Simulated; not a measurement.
# K2F6RhNa, PBE: a self-consistent calculation at fixed positions

Program: an electronic-structure code (development build), plane waves with its own PAW datasets. The cell is strained, with displaced atoms. It was generated, and needn't be a real material.

## Input

Lengths are in Å, energies in eV and positions fractional. Keys for the starting density, mixing and convergence are left out.

```yaml
crystal:
  lattice:
    - [-0.041076, 4.033064, 4.19246]
    - [4.222055, -0.079748, 4.231132]
    - [4.203009, 4.05269, -0.060702]
  atoms:
    - { symbol: K, position: [0.277624, 0.257431, 0.259443] }
    - { symbol: K, position: [0.804411, 0.689516, 0.755404] }
    - { symbol: F, position: [0.719543, 0.263291, 0.218393] }
    - { symbol: F, position: [0.236017, 0.751061, 0.217225] }
    - { symbol: F, position: [0.269298, 0.74771, 0.713936] }
    - { symbol: F, position: [0.785541, 0.293385, 0.747476] }
    - { symbol: F, position: [0.207975, 0.272843, 0.787464] }
    - { symbol: F, position: [0.755138, 0.746045, 0.231901] }
    - { symbol: Rh, position: [0.975584, 0.983931, 0.976188] }
    - { symbol: Na, position: [0.485954, 0.562177, 0.466977] }
kpoints:
  mp_grid: { grid: [4, 4, 4], shift: [0.0, 0.0, 0.5] }
magnetization:
  spin_polarized: false
scf:
  occupations: { method: fermi_dirac }
  lower_state_search: "off"
hamiltonian:
  pseudopotentials: { kind: paw }
  xc: pbe
basis:
  ecutwfc: 420
```

## Result

- Free energy: -15819.6260 eV per cell, -1581.9626 eV per atom (its zero depends on the PAW datasets)
- Energy extrapolated to zero smearing: -15819.6186 eV per cell
- Valence electrons: 86
- k-points at the start of the run: 32
- Spin: not polarised

Electrons near each atom are the smooth valence density's integral over a sphere (radii in Å: K 1.40, F 0.96, Rh 1.40, Na 1.40). The spheres may overlap, only waves up to 11 Å⁻¹ are summed, and the values aren't ionic charges.

| Atom | Electrons |
|---|---|
| K 1 | 7.84 |
| K 2 | 7.88 |
| F 3 | 6.66 |
| F 4 | 6.70 |
| F 5 | 6.70 |
| F 6 | 6.78 |
| F 7 | 6.66 |
| F 8 | 6.73 |
| Rh 9 | 16.42 |
| Na 10 | 9.16 |

Long-wave Fourier components of the smooth valence density, as its integral over the cell times exp(-iG·r), in electrons:

| h k l | d, Å | Re | Im |
|---|---|---|---|
| 0 1 0 | 4.885 | 0.22 | 4.16 |
| 0 0 1 | 4.854 | 9.15 | 0.43 |
| 1 0 0 | 4.824 | 8.84 | 1.05 |
| 1 1 1 | 4.761 | 11.3 | 5.48 |
| 1 1 0 | 4.241 | 18.7 | -0.95 |
| 0 1 1 | 4.233 | 19.4 | -3.67 |
| 1 0 1 | 4.082 | 19.6 | 12.9 |
| 1 0 -1 | 3.004 | 16.8 | -4.73 |
| 1 2 1 | 2.988 | 12.2 | -1.21 |
| 0 1 -1 | 2.977 | 14.7 | -2.15 |
| 1 -1 0 | 2.960 | 13.9 | 0.00 |
| 1 1 2 | 2.917 | 15.7 | -0.95 |
| 2 1 1 | 2.906 | 14.5 | 4.47 |
| 1 1 -1 | 2.566 | -2.62 | 4.62 |

This state isn't known to be the ground state.
